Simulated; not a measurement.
# Cr2Cl4, a composed functional: a self-consistent calculation at fixed positions

Program: an electronic-structure code (development build), plane waves with its own PAW datasets. The cell is disordered. It was generated, and needn't be a real material.

## Input

Lengths are in Å, energies in eV and positions fractional. Keys for the starting density, mixing and convergence are left out.

```yaml
crystal:
  lattice:
    - [5.878683, 0.168811, 0.094697]
    - [0.156147, 4.989834, -0.836539]
    - [0.080221, -0.021741, 5.280828]
  atoms:
    - { symbol: Cr, position: [0.191962, 0.653498, 0.726781] }
    - { symbol: Cr, position: [0.434809, 0.944881, 0.275845] }
    - { symbol: Cl, position: [0.943349, 0.783762, 0.25525] }
    - { symbol: Cl, position: [0.693904, 0.500367, 0.563448] }
    - { symbol: Cl, position: [0.675783, 0.041119, 0.78371] }
    - { symbol: Cl, position: [0.043898, 0.242858, 0.053285] }
kpoints:
  mp_grid: { grid: [3, 4, 4], shift: [0.0, 0.0, 0.0] }
magnetization:
  spin_polarized: false
scf:
  occupations: { method: fermi_dirac }
  lower_state_search: "off"
hamiltonian:
  pseudopotentials: { kind: paw }
  xc: { exchange: { slater: 0.38, rpw86: 0.62 }, correlation: pbe }
basis:
  ecutwfc: 420
```

## Result

- Free energy: -10989.8195 eV per cell, -1831.6366 eV per atom (its zero depends on the PAW datasets)
- Energy extrapolated to zero smearing: -10989.4545 eV per cell
- Valence electrons: 56
- k-points at the start of the run: 26
- Spin: not polarised

Electrons near each atom are the smooth valence density's integral over a sphere (radii in Å: Cr 1.40, Cl 1.28). The spheres may overlap, only waves up to 11 Å⁻¹ are summed, and the values aren't ionic charges.

| Atom | Electrons |
|---|---|
| Cr 1 | 12.43 |
| Cr 2 | 12.44 |
| Cl 3 | 6.05 |
| Cl 4 | 6.03 |
| Cl 5 | 6.04 |
| Cl 6 | 6.03 |

Long-wave Fourier components of the smooth valence density, as the integral over the cell of the density times exp(-iG·r), in electrons:

| h k l | d, Å | Re | Im |
|---|---|---|---|
| 1 0 0 | 5.867 | -0.41 | -5.07 |
| 0 0 1 | 5.201 | -2.44 | 0.27 |
| 0 1 0 | 4.979 | 5.55 | 12.0 |
| 1 0 1 | 3.975 | 7.26 | 2.44 |
| 0 1 -1 | 3.950 | 5.57 | 7.59 |
| 1 1 0 | 3.920 | -2.74 | 1.64 |
| 1 0 -1 | 3.815 | 4.89 | -7.07 |
| 1 -1 0 | 3.684 | -18.0 | 1.44 |
| 0 1 1 | 3.324 | 2.70 | -19.1 |
| 1 1 -1 | 3.305 | 12.3 | -12.6 |
| 1 -1 1 | 3.249 | -4.08 | 3.04 |
| 1 1 1 | 2.981 | -15.2 | 12.6 |
| 2 0 0 | 2.934 | 0.23 | -3.87 |
| 1 -1 -1 | 2.811 | 7.63 | 9.18 |

This state isn't known to be the ground state. Spin polarisation was switched off, and a magnetic state may lie much lower.
